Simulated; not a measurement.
# Sc2Fe2N6, r2SCAN: a self-consistent calculation at fixed positions

Program: an electronic-structure code (development build), plane waves with its own PAW datasets. The cell is a known structure type with other elements put in, at an estimated volume. It was generated, and needn't be a real material.

## Input

Lengths are in Å, energies in eV and positions fractional. Keys for the starting density, mixing and convergence are left out.

```yaml
crystal:
  lattice:
    - [2.644715, 4.58078, 0.0]
    - [-2.644715, 4.58078, 0.0]
    - [0.0, -3.05385, 4.728232]
  atoms:
    - { symbol: Sc, position: [0.2105, 0.2105, 0.6315] }
    - { symbol: Sc, position: [0.7105, 0.7105, 0.1315] }
    - { symbol: Fe, position: [0.0, 0.0, 0.0] }
    - { symbol: Fe, position: [0.5, 0.5, 0.5] }
    - { symbol: "N", position: [0.1205, 0.3997, 0.3135] }
    - { symbol: "N", position: [0.7933, 0.1205, 0.3135] }
    - { symbol: "N", position: [0.3997, 0.7933, 0.3135] }
    - { symbol: "N", position: [0.2933, 0.8997, 0.8135] }
    - { symbol: "N", position: [0.8997, 0.6205, 0.8135] }
    - { symbol: "N", position: [0.6205, 0.2933, 0.8135] }
kpoints:
  mp_grid: { grid: [4, 4, 4], shift: [0.0, 0.0, 0.0] }
magnetization:
  spin_polarized: false
scf:
  occupations: { method: methfessel_paxton, width: 0.0286 }
  lower_state_search: "off"
hamiltonian:
  pseudopotentials: { kind: paw }
  xc: r2scan
basis:
  ecutwfc: 500
```

## Result

- Free energy: -15560.1686 eV per cell, -1556.0169 eV per atom (its zero depends on the PAW datasets)
- Energy extrapolated to zero smearing: -15560.1683 eV per cell
- Valence electrons: 84
- k-points at the start of the run: 13
- Spin: not polarised

Electrons near each atom are the smooth valence density's integral over a sphere (radii in Å: Sc 1.40, Fe 1.40, N 1.02). The spheres may overlap, only waves up to 11 Å⁻¹ are summed, and the values aren't ionic charges.

| Atom | Electrons |
|---|---|
| Sc 1 | 10.11 |
| Sc 2 | 10.11 |
| Fe 3 | 15.98 |
| Fe 4 | 15.98 |
| N 5 | 4.72 |
| N 6 | 4.72 |
| N 7 | 4.72 |
| N 8 | 4.72 |
| N 9 | 4.72 |
| N 10 | 4.72 |

Long-wave Fourier components of the smooth valence density, as its integral over the cell times exp(-iG·r), in electrons:

| h k l | d, Å | Re | Im |
|---|---|---|---|
| 0 1 -1 | 3.848 | 13.8 | 9.49 |
| 1 1 0 | 3.848 | 13.8 | -9.49 |
| 1 0 -1 | 3.848 | 13.8 | 9.49 |
| 0 1 1 | 2.804 | 25.8 | 9.76 |
| 1 0 1 | 2.804 | 25.8 | 9.76 |
| 1 1 -2 | 2.804 | 25.8 | -9.76 |
| 1 2 -1 | 2.645 | 23.5 | 0.00 |
| 1 -1 0 | 2.645 | 23.5 | 0.00 |
| 2 1 -1 | 2.645 | 23.5 | 0.00 |
| 0 0 2 | 2.364 | 7.50 | 1.35 |
| 1 2 0 | 2.308 | 11.7 | -4.92 |
| 1 2 -2 | 2.308 | -11.7 | -4.92 |
| 1 -1 1 | 2.308 | 11.7 | -4.92 |
| 1 -1 -1 | 2.308 | -11.7 | -4.92 |

This state isn't known to be the ground state.
